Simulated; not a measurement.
# Ba2MnTeO6, r2SCAN: a self-consistent calculation at fixed positions

Program: an electronic-structure code (development build), plane waves with its own PAW datasets. The cell is strained, with displaced atoms. It was generated, and needn't be a real material.

## Input

Lengths are in Å, energies in eV and positions fractional. Keys for the starting density, mixing and convergence are left out.

```yaml
crystal:
  lattice:
    - [0.006328, 4.148234, 4.126524]
    - [4.114216, 0.009694, 4.123158]
    - [4.123289, 4.153941, 0.000621]
  atoms:
    - { symbol: Ba, position: [0.249888, 0.254465, 0.239973] }
    - { symbol: Ba, position: [0.731642, 0.773891, 0.755819] }
    - { symbol: Mn, position: [0.007204, 0.989366, 0.009129] }
    - { symbol: Te, position: [0.499326, 0.499377, 0.504617] }
    - { symbol: O, position: [0.72417, 0.266375, 0.271691] }
    - { symbol: O, position: [0.2809, 0.729325, 0.243876] }
    - { symbol: O, position: [0.264103, 0.717187, 0.738711] }
    - { symbol: O, position: [0.736843, 0.255926, 0.731553] }
    - { symbol: O, position: [0.25418, 0.267029, 0.738526] }
    - { symbol: O, position: [0.748541, 0.722917, 0.258017] }
kpoints:
  mp_grid: { grid: [4, 4, 4], shift: [0.5, 0.0, 0.5] }
magnetization:
  spin_polarized: false
scf:
  occupations: { method: fermi_dirac }
  lower_state_search: "off"
hamiltonian:
  pseudopotentials: { kind: paw }
  xc: r2scan
basis:
  ecutwfc: 500
```

## Result

- Free energy: -26242.6556 eV per cell, -2624.2656 eV per atom (its zero depends on the PAW datasets)
- Energy extrapolated to zero smearing: -26242.5345 eV per cell
- Valence electrons: 87
- k-points at the start of the run: 32
- Spin: not polarised

Electrons near each atom are the smooth valence density's integral over a sphere (radii in Å: Ba 1.40, Mn 1.40, Te 1.40, O 0.95). The spheres may overlap, only waves up to 11 Å⁻¹ are summed, and the values aren't ionic charges.

| Atom | Electrons |
|---|---|
| Ba 1 | 7.37 |
| Ba 2 | 7.38 |
| Mn 3 | 14.16 |
| Te 4 | 15.27 |
| O 5 | 5.76 |
| O 6 | 5.74 |
| O 7 | 5.80 |
| O 8 | 5.76 |
| O 9 | 5.74 |
| O 10 | 5.75 |

Long-wave Fourier components of the smooth valence density, as the integral over the cell of the density times exp(-iG·r), in electrons:

| h k l | d, Å | Re | Im |
|---|---|---|---|
| 1 1 1 | 4.774 | -3.76 | -0.41 |
| 0 0 1 | 4.773 | -1.20 | -0.37 |
| 1 0 0 | 4.764 | -3.38 | -0.60 |
| 0 1 0 | 4.759 | -2.97 | 0.52 |
| 1 0 1 | 4.146 | 23.1 | -2.45 |
| 1 1 0 | 4.125 | 23.0 | 1.28 |
| 0 1 1 | 4.116 | 23.3 | 2.20 |
| 1 1 2 | 2.926 | 17.0 | -2.54 |
| 2 1 1 | 2.925 | 16.9 | -0.23 |
| 0 1 -1 | 2.923 | 16.7 | 1.76 |
| 1 -1 0 | 2.916 | 16.9 | 0.46 |
| 1 0 -1 | 2.914 | 16.7 | -0.90 |
| 1 2 1 | 2.912 | 17.1 | -1.00 |
| 2 1 2 | 2.500 | 2.38 | -0.77 |

This state isn't known to be the ground state. Spin polarisation was switched off, and a magnetic state may lie much lower.
